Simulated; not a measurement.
# Mo2Cl10, a composed functional: a self-consistent calculation at fixed positions

Program: an electronic-structure code (development build), plane waves with its own PAW datasets. The cell is strained, with displaced atoms. It was generated, and needn't be a real material.

## Input

Lengths are in Å, energies in eV and positions fractional. Keys for the starting density, mixing and convergence are left out.

```yaml
crystal:
  lattice:
    - [3.800764, -0.909666, 5.313598]
    - [-2.802274, 8.391942, -0.125276]
    - [-2.83436, -0.977003, 5.304078]
  atoms:
    - { symbol: Mo, position: [0.70418, 0.722073, 0.928374] }
    - { symbol: Mo, position: [0.292623, 0.312254, 0.162769] }
    - { symbol: Cl, position: [0.342467, 0.547743, 0.219712] }
    - { symbol: Cl, position: [0.693356, 0.437689, 0.735322] }
    - { symbol: Cl, position: [0.870424, 0.641259, 0.11504] }
    - { symbol: Cl, position: [0.102918, 0.338198, 0.895212] }
    - { symbol: Cl, position: [0.479736, 0.685447, 0.706532] }
    - { symbol: Cl, position: [0.503225, 0.267871, 0.296148] }
    - { symbol: Cl, position: [0.066991, 0.824048, 0.619108] }
    - { symbol: Cl, position: [0.958934, 0.191855, 0.435105] }
    - { symbol: Cl, position: [0.679955, 0.960074, 0.09823] }
    - { symbol: Cl, position: [0.291716, 0.065035, 0.911821] }
kpoints:
  mp_grid: { grid: [4, 2, 4], shift: [0.0, 0.5, 0.5] }
magnetization:
  spin_polarized: false
scf:
  occupations: { method: fermi_dirac }
  lower_state_search: "off"
hamiltonian:
  pseudopotentials: { kind: paw }
  xc: { exchange: rpbe, correlation: vwn5 }
basis:
  ecutwfc: 420
```

## Result

- Free energy: -21041.1505 eV per cell, -1753.4292 eV per atom (its zero depends on the PAW datasets)
- Energy extrapolated to zero smearing: -21040.9918 eV per cell
- Valence electrons: 98
- k-points at the start of the run: 16
- Spin: not polarised

Electrons near each atom are the smooth valence density's integral over a sphere (radii in Å: Mo 1.40, Cl 1.28). The spheres may overlap, only waves up to 11 Å⁻¹ are summed, and the values aren't ionic charges.

| Atom | Electrons |
|---|---|
| Mo 1 | 12.96 |
| Mo 2 | 13.53 |
| Cl 3 | 6.66 |
| Cl 4 | 6.24 |
| Cl 5 | 6.34 |
| Cl 6 | 6.22 |
| Cl 7 | 6.23 |
| Cl 8 | 6.45 |
| Cl 9 | 6.33 |
| Cl 10 | 6.51 |
| Cl 11 | 6.19 |
| Cl 12 | 6.18 |

Long-wave Fourier components of the smooth valence density, as the integral over the cell of the density times exp(-iG·r), in electrons:

| h k l | d, Å | Re | Im |
|---|---|---|---|
| 0 1 0 | 8.267 | -12.4 | -1.97 |
| 1 -1 0 | 5.578 | 27.9 | 2.05 |
| 1 0 0 | 5.488 | -7.34 | -0.66 |
| 0 0 1 | 5.359 | 22.3 | -3.12 |
| 1 0 1 | 5.294 | -17.0 | 7.21 |
| 1 -1 1 | 4.901 | 20.6 | -1.99 |
| 0 1 1 | 4.854 | -20.2 | 6.80 |
| 0 1 -1 | 4.208 | 12.6 | 2.37 |
| 0 2 0 | 4.134 | -18.7 | 1.04 |
| 1 1 1 | 4.117 | -5.94 | 6.05 |
| 1 -2 0 | 4.071 | -8.93 | -2.81 |
| 1 1 0 | 3.967 | -15.1 | -0.79 |
| 1 -2 1 | 3.608 | 12.7 | 0.10 |
| 0 2 1 | 3.550 | -0.55 | 0.10 |

This state isn't known to be the ground state.
